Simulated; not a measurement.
# KO2Zr, PBE: a self-consistent calculation at fixed positions

Program: an electronic-structure code (development build), plane waves with its own PAW datasets. The cell is a known structure type with other elements put in, then strained and with its atoms displaced. It was generated, and needn't be a real material.

## Input

Lengths are in Å, energies in eV and positions fractional. Keys for the starting density, mixing and convergence are left out.

```yaml
crystal:
  lattice:
    - [3.417717, -0.014642, 0.002517]
    - [-1.721539, 2.960811, -0.002348]
    - [0.012998, -1.971261, 6.145449]
  atoms:
    - { symbol: K, position: [0.9753, 0.972309, 0.991663] }
    - { symbol: O, position: [0.242618, 0.468111, 0.685365] }
    - { symbol: O, position: [0.790482, 0.540922, 0.260932] }
    - { symbol: Zr, position: [0.456392, 0.988846, 0.503465] }
kpoints:
  mp_grid: { grid: [6, 6, 3], shift: [0.0, 0.5, 0.5] }
magnetization:
  spin_polarized: false
scf:
  occupations: { method: fermi_dirac }
  lower_state_search: "off"
hamiltonian:
  pseudopotentials: { kind: paw }
  xc: pbe
basis:
  ecutwfc: 420
```

## Result

- Free energy: -6860.3106 eV per cell, -1715.0776 eV per atom (its zero depends on the PAW datasets)
- Energy extrapolated to zero smearing: -6860.2762 eV per cell
- Valence electrons: 33
- k-points at the start of the run: 54
- Spin: not polarised

Electrons near each atom are the smooth valence density's integral over a sphere (radii in Å: K 1.40, O 0.95, Zr 1.40). The spheres may overlap, only waves up to 11 Å⁻¹ are summed, and the values aren't ionic charges.

| Atom | Electrons |
|---|---|
| K 1 | 7.98 |
| O 2 | 5.66 |
| O 3 | 5.58 |
| Zr 4 | 9.97 |

Long-wave Fourier components of the smooth valence density, as its integral over the cell times exp(-iG·r), in electrons:

| h k l | d, Å | Re | Im |
|---|---|---|---|
| 0 0 1 | 6.145 | -4.82 | 0.11 |
| 0 0 2 | 3.072 | 3.44 | -2.45 |
| 1 -1 0 | 2.931 | 0.08 | -1.33 |
| 0 1 -1 | 2.917 | -0.66 | 0.04 |
| 1 0 0 | 2.911 | 0.78 | -0.90 |
| 1 -1 1 | 2.828 | 1.64 | 0.39 |
| 0 1 0 | 2.812 | 1.71 | 1.47 |
| 1 0 -1 | 2.807 | 1.65 | 4.40 |
| 1 -1 -1 | 2.494 | 15.9 | -1.06 |
| 0 1 -2 | 2.487 | 15.8 | -1.91 |
| 1 0 1 | 2.484 | 15.7 | 2.46 |
| 1 -1 2 | 2.314 | 2.30 | 0.35 |
| 0 1 1 | 2.304 | 2.68 | 1.06 |
| 1 0 -2 | 2.301 | 1.85 | -2.09 |

This state isn't known to be the ground state.
